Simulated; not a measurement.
# Ni2O4Ag4, PBE +U: a self-consistent calculation at fixed positions

Program: an electronic-structure code (development build), plane waves with its own PAW datasets. The cell is a crystal's, with a point defect. It was generated, and needn't be a real material. It carries a charge of -2 e.

## Input

Lengths are in Å, energies in eV and positions fractional. Keys for the starting density, mixing and convergence are left out.

```yaml
crystal:
  lattice:
    - [2.541661, 4.434611, 0.005032]
    - [2.518938, -1.465085, -0.020615]
    - [-0.790669, 1.436314, -8.011978]
  atoms:
    - { symbol: Ni, position: [0.980611, 0.976574, 0.980735] }
    - { symbol: O, position: [0.525911, 0.53115, 0.006311] }
    - { symbol: O, position: [0.192683, 0.438938, 0.852119] }
    - { symbol: O, position: [0.687723, 0.975306, 0.863758] }
    - { symbol: Ni, position: [0.296471, 0.047096, 0.136325] }
    - { symbol: O, position: [0.783012, 0.504481, 0.128594] }
    - { symbol: Ag, position: [0.39809, 0.84389, 0.658675] }
    - { symbol: Ag, position: [0.901885, 0.358952, 0.638509] }
    - { symbol: Ag, position: [0.135985, 0.60428, 0.329019] }
    - { symbol: Ag, position: [0.62275, 0.182426, 0.374206] }
kpoints:
  mp_grid: { grid: [4, 6, 3], shift: [0.5, 0.5, 0.0] }
magnetization:
  spin_polarized: true
scf:
  occupations: { method: fermi_dirac }
hamiltonian:
  pseudopotentials: { kind: paw }
  xc: pbe
  hubbard:
    projectors: all-electron-ortho-atomic
    sites: [{ species: Ni, l: d, u: 4.85, j: 0.43 }]
total_charge: -2
basis:
  ecutwfc: 420
```

## Result

- Free energy: -44264.3592 eV per cell, -4426.4359 eV per atom (its zero depends on the PAW datasets)
- Energy extrapolated to zero smearing: -44264.3012 eV per cell
- Valence electrons: 138
- k-points at the start of the run: 36
- Spin: collinear
- Total spin moment of the cell: about 1.9 μB

Electrons near each atom are the smooth valence density's integral over a sphere (radii in Å: Ni 1.38, O 0.95, Ag 1.40). The spheres may overlap, only waves up to 11 Å⁻¹ are summed, and the values aren't ionic charges. The spin moments are the program's own, from other spheres that don't overlap.

| Atom | Electrons | Spin moment, μB |
|---|---|---|
| Ni 1 | 18.32 | 1.37 |
| O 2 | 5.49 | -0.17 |
| O 3 | 5.66 | 0.08 |
| O 4 | 5.60 | -0.26 |
| Ni 5 | 18.40 | 0.71 |
| O 6 | 5.58 | 0.09 |
| Ag 7 | 18.25 | 0.00 |
| Ag 8 | 18.25 | -0.01 |
| Ag 9 | 18.55 | 0.03 |
| Ag 10 | 18.24 | 0.01 |

Long-wave Fourier components of the smooth valence density, as the integral over the cell of the density times exp(-iG·r), in electrons:

| h k l | d, Å | Re | Im |
|---|---|---|---|
| 0 0 1 | 8.023 | 3.09 | -6.07 |
| 1 0 0 | 5.084 | 6.19 | -8.74 |
| 1 0 1 | 4.511 | 0.11 | -3.40 |
| 1 0 -1 | 4.106 | 18.4 | -8.83 |
| 0 0 2 | 4.011 | -1.76 | -7.87 |
| 1 0 2 | 3.321 | -2.71 | 15.6 |
| 1 0 -2 | 3.001 | 16.7 | 8.30 |
| 0 1 0 | 2.874 | 12.2 | -5.01 |
| 0 1 -1 | 2.860 | 22.0 | 4.76 |
| 0 0 3 | 2.674 | 35.6 | -1.24 |
| 0 1 1 | 2.574 | 11.6 | 3.84 |
| 0 1 -2 | 2.544 | 9.18 | 3.39 |
| 2 0 0 | 2.542 | 1.53 | 3.96 |
| 1 -1 1 | 2.521 | 15.4 | -7.13 |

This state isn't known to be the ground state.
